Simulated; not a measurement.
# Ni2Zn4Ga2S8, PBE +U: a self-consistent calculation at fixed positions

Program: an electronic-structure code (development build), plane waves with its own PAW datasets. The cell is a known structure type with other elements put in, then strained and with its atoms displaced. It was generated, and needn't be a real material.

## Input

Lengths are in Å, energies in eV and positions fractional. Keys for the starting density, mixing and convergence are left out.

```yaml
crystal:
  lattice:
    - [7.993115, -0.219106, 0.059293]
    - [-0.1868, 6.723472, -0.033889]
    - [0.048089, -0.032239, 6.188144]
  atoms:
    - { symbol: Ni, position: [0.992672, 0.325523, 0.485807], spin: 2.0 }
    - { symbol: Ni, position: [0.510661, 0.645531, 0.008083], spin: 2.0 }
    - { symbol: Zn, position: [0.234553, 0.840013, 0.54154] }
    - { symbol: Zn, position: [0.265519, 0.172438, 0.998781] }
    - { symbol: Zn, position: [0.752447, 0.80579, 0.543123] }
    - { symbol: Zn, position: [0.766353, 0.153607, 0.979455] }
    - { symbol: Ga, position: [0.477846, 0.336313, 0.56964] }
    - { symbol: Ga, position: [0.993596, 0.694371, 0.968625] }
    - { symbol: S, position: [0.276515, 0.189614, 0.373065] }
    - { symbol: S, position: [0.223168, 0.857976, 0.896656] }
    - { symbol: S, position: [0.733676, 0.162096, 0.40527] }
    - { symbol: S, position: [0.767527, 0.807339, 0.90035] }
    - { symbol: S, position: [0.980812, 0.63786, 0.369775] }
    - { symbol: S, position: [0.519196, 0.340475, 0.857845] }
    - { symbol: S, position: [0.527788, 0.666158, 0.386727] }
    - { symbol: S, position: [0.017174, 0.395481, 0.861675] }
kpoints:
  mp_grid: { grid: [3, 3, 3], shift: [0.5, 0.5, 0.5] }
magnetization:
  spin_polarized: true
scf:
  occupations: { method: fermi_dirac }
hamiltonian:
  pseudopotentials: { kind: paw }
  xc: pbe
  hubbard:
    projectors: all-electron-ortho-atomic
    sites: [{ species: Ni, l: d, u_eff: 1.15 }]
basis:
  ecutwfc: 420
```

## Result

- Free energy: -39741.5089 eV per cell, -2483.8443 eV per atom (its zero depends on the PAW datasets)
- Energy extrapolated to zero smearing: -39741.4587 eV per cell
- Valence electrons: 158
- k-points at the start of the run: 14
- Spin: collinear
- Total spin moment of the cell: about 2.0 μB

Electrons near each atom are the smooth valence density's integral over a sphere (radii in Å: Ni 1.38, Zn 1.40, Ga 1.40, S 1.32). The spheres may overlap, only waves up to 11 Å⁻¹ are summed, and the values aren't ionic charges. The spin moments are the program's own, from other spheres that don't overlap.

| Atom | Electrons | Spin moment, μB |
|---|---|---|
| Ni 1 | 17.47 | 0.96 |
| Ni 2 | 17.44 | 0.72 |
| Zn 3 | 11.12 | 0.00 |
| Zn 4 | 11.33 | 0.00 |
| Zn 5 | 11.50 | 0.00 |
| Zn 6 | 11.00 | 0.00 |
| Ga 7 | 12.80 | 0.00 |
| Ga 8 | 12.78 | 0.00 |
| S 9 | 5.41 | 0.01 |
| S 10 | 5.59 | 0.00 |
| S 11 | 5.27 | 0.03 |
| S 12 | 5.66 | 0.02 |
| S 13 | 5.36 | 0.04 |
| S 14 | 5.92 | 0.00 |
| S 15 | 5.35 | 0.02 |
| S 16 | 5.43 | 0.02 |

Long-wave Fourier components of the smooth valence density, as its integral over the cell times exp(-iG·r), in electrons:

| h k l | d, Å | Re | Im |
|---|---|---|---|
| 1 0 0 | 7.983 | 1.55 | 2.61 |
| 0 1 0 | 6.716 | -10.4 | 0.74 |
| 0 0 1 | 6.187 | 0.94 | 12.1 |
| 1 -1 0 | 5.284 | 8.93 | 1.00 |
| 1 1 0 | 5.005 | -2.23 | -5.97 |
| 1 0 1 | 4.926 | -10.4 | -0.96 |
| 1 0 -1 | 4.856 | -9.65 | 2.02 |
| 0 1 -1 | 4.572 | 2.96 | 12.9 |
| 0 1 1 | 4.529 | -0.84 | 13.4 |
| 1 -1 1 | 4.053 | 16.4 | -1.29 |
| 2 0 0 | 3.992 | 12.7 | 3.15 |
| 1 -1 -1 | 3.984 | 0.50 | -3.83 |
| 1 1 1 | 3.895 | -1.04 | 7.13 |
| 1 1 -1 | 3.887 | 15.7 | 0.25 |

This state isn't known to be the ground state.
